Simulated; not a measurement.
# TaCuN2, PBE: a self-consistent calculation at fixed positions

Program: an electronic-structure code (development build), plane waves with its own PAW datasets. The cell matches entry 4030363 of the Crystallography Open Database, at 1.046 times its volume per atom.

## Input

Lengths are in Å, energies in eV and positions fractional. Keys for the starting density, mixing and convergence are left out.

```yaml
crystal:
  lattice:
    - [3.18286, 0.0, 0.0]
    - [-1.59143, 2.756442, 0.0]
    - [0.0, -1.837625, 5.899527]
  atoms:
    - { symbol: Ta, position: [0.5, 0.0, 0.5] }
    - { symbol: Cu, position: [0.0, 0.0, 0.0] }
    - { symbol: "N", position: [0.119, 0.238, 0.357] }
    - { symbol: "N", position: [0.881, 0.762, 0.643] }
kpoints:
  mp_grid: { grid: [7, 7, 3], shift: [0.0, 0.0, 0.5] }
magnetization:
  spin_polarized: false
scf:
  occupations: { method: gaussian, width: 0.0162 }
  lower_state_search: "off"
hamiltonian:
  pseudopotentials: { kind: paw }
  xc: pbe
basis:
  ecutwfc: 420
```

## Result

- Free energy: -17326.2557 eV per cell, -4331.5639 eV per atom (its zero depends on the PAW datasets)
- Energy extrapolated to zero smearing: -17326.2557 eV per cell
- Valence electrons: 42
- k-points at the start of the run: 44
- Spin: not polarised

Electrons near each atom are the smooth valence density's integral over a sphere (radii in Å: Ta 1.40, Cu 1.40, N 1.02). The spheres may overlap, only waves up to 11 Å⁻¹ are summed, and the values aren't ionic charges.

| Atom | Electrons |
|---|---|
| Ta 1 | 11.94 |
| Cu 2 | 18.33 |
| N 3 | 5.15 |
| N 4 | 5.15 |

Long-wave Fourier components of the smooth valence density, as its integral over the cell times exp(-iG·r), in electrons:

| h k l | d, Å | Re | Im |
|---|---|---|---|
| 0 0 1 | 5.899 | 1.30 | 0.00 |
| 0 0 2 | 2.950 | 19.3 | 0.00 |
| 0 1 -1 | 2.724 | 12.9 | 0.00 |
| 1 0 0 | 2.724 | 12.9 | 0.00 |
| 1 -1 0 | 2.724 | 12.9 | 0.00 |
| 1 0 -1 | 2.632 | 19.5 | 0.00 |
| 1 -1 1 | 2.632 | 19.5 | 0.00 |
| 0 1 0 | 2.632 | 19.5 | 0.00 |
| 0 1 -2 | 2.340 | 12.0 | 0.00 |
| 1 0 1 | 2.340 | 12.0 | 0.00 |
| 1 -1 -1 | 2.340 | 12.0 | 0.00 |
| 0 1 1 | 2.175 | 4.01 | 0.00 |
| 1 0 -2 | 2.175 | 4.01 | 0.00 |
| 1 -1 2 | 2.175 | 4.01 | 0.00 |

This state isn't known to be the ground state.
